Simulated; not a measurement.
# Au6Ga6Mg6, PBE: a self-consistent calculation at fixed positions

Program: an electronic-structure code (development build), plane waves with its own PAW datasets. The cell is a slab in vacuum. It was generated, and needn't be a real material.

## Input

Lengths are in Å, energies in eV and positions fractional. Keys for the starting density, mixing and convergence are left out.

```yaml
crystal:
  lattice:
    - [7.171532, 0.0, 0.0]
    - [-3.840427, -7.299212, 0.0]
    - [0.0, 0.0, 17.679917]
  atoms:
    - { symbol: Au, position: [0.958891, 0.927067, 0.036922] }
    - { symbol: Au, position: [0.882879, 0.739989, 0.209981] }
    - { symbol: Au, position: [0.276906, 0.552262, 0.081715] }
    - { symbol: Au, position: [0.245588, 0.39277, 0.218975] }
    - { symbol: Au, position: [0.613028, 0.276551, 0.022646] }
    - { symbol: Au, position: [0.550382, 0.116367, 0.182573] }
    - { symbol: Ga, position: [0.613285, 0.790092, 0.142531] }
    - { symbol: Ga, position: [0.531441, 0.640282, 0.294311] }
    - { symbol: Ga, position: [0.945868, 0.610352, 0.088719] }
    - { symbol: Ga, position: [0.810103, 0.384756, 0.260535] }
    - { symbol: Ga, position: [0.270396, 0.255196, 0.026819] }
    - { symbol: Ga, position: [0.157425, 0.057181, 0.17179] }
    - { symbol: Mg, position: [0.360827, 0.94383, 0.042058] }
    - { symbol: Mg, position: [0.247552, 0.726523, 0.201453] }
    - { symbol: Mg, position: [0.956647, 0.271223, 0.129269] }
    - { symbol: Mg, position: [0.844461, 0.03525, 0.278335] }
    - { symbol: Mg, position: [0.546364, 0.418632, 0.144252] }
    - { symbol: Mg, position: [0.415457, 0.210042, 0.31786] }
kpoints:
  mp_grid: { grid: [3, 3, 1], shift: [0.0, 0.0, 0.0] }
magnetization:
  spin_polarized: false
scf:
  occupations: { method: fermi_dirac }
  lower_state_search: "off"
hamiltonian:
  pseudopotentials: { kind: paw }
  xc: pbe
basis:
  ecutwfc: 420
```

## Result

- Free energy: -113136.2431 eV per cell, -6285.3468 eV per atom (its zero depends on the PAW datasets)
- Energy extrapolated to zero smearing: -113136.1184 eV per cell
- Valence electrons: 252
- k-points at the start of the run: 5
- Spin: not polarised

Electrons near each atom are the smooth valence density's integral over a sphere (radii in Å: Au 1.40, Ga 1.40, Mg 1.40). The spheres may overlap, only waves up to 11 Å⁻¹ are summed, and the values aren't ionic charges.

| Atom | Electrons |
|---|---|
| Au 1 | 17.82 |
| Au 2 | 18.07 |
| Au 3 | 18.07 |
| Au 4 | 18.10 |
| Au 5 | 17.92 |
| Au 6 | 18.01 |
| Ga 7 | 12.13 |
| Ga 8 | 11.92 |
| Ga 9 | 12.07 |
| Ga 10 | 11.93 |
| Ga 11 | 12.13 |
| Ga 12 | 12.17 |
| Mg 13 | 8.95 |
| Mg 14 | 9.13 |
| Mg 15 | 9.24 |
| Mg 16 | 8.78 |
| Mg 17 | 9.36 |
| Mg 18 | 8.80 |

Long-wave Fourier components of the smooth valence density, as its integral over the cell times exp(-iG·r), in electrons:

| h k l | d, Å | Re | Im |
|---|---|---|---|
| 0 0 1 | 17.680 | 122 | -170 |
| 0 0 2 | 8.840 | -34.2 | -105 |
| 0 1 0 | 7.299 | -8.53 | -16.7 |
| 0 1 1 | 6.747 | -2.87 | 3.43 |
| 0 1 -1 | 6.747 | 6.26 | -20.3 |
| 1 -1 0 | 6.524 | 21.3 | -15.0 |
| 1 0 0 | 6.347 | -10.7 | -6.06 |
| 1 -1 1 | 6.121 | 4.75 | -28.7 |
| 1 -1 -1 | 6.121 | 6.17 | -0.72 |
| 1 0 1 | 5.973 | 3.87 | -4.63 |
| 1 0 -1 | 5.973 | 2.25 | -20.2 |
| 0 0 3 | 5.893 | -13.0 | -5.25 |
| 0 1 2 | 5.628 | 17.8 | -2.66 |
| 0 1 -2 | 5.628 | 5.45 | -11.8 |

This state isn't known to be the ground state.
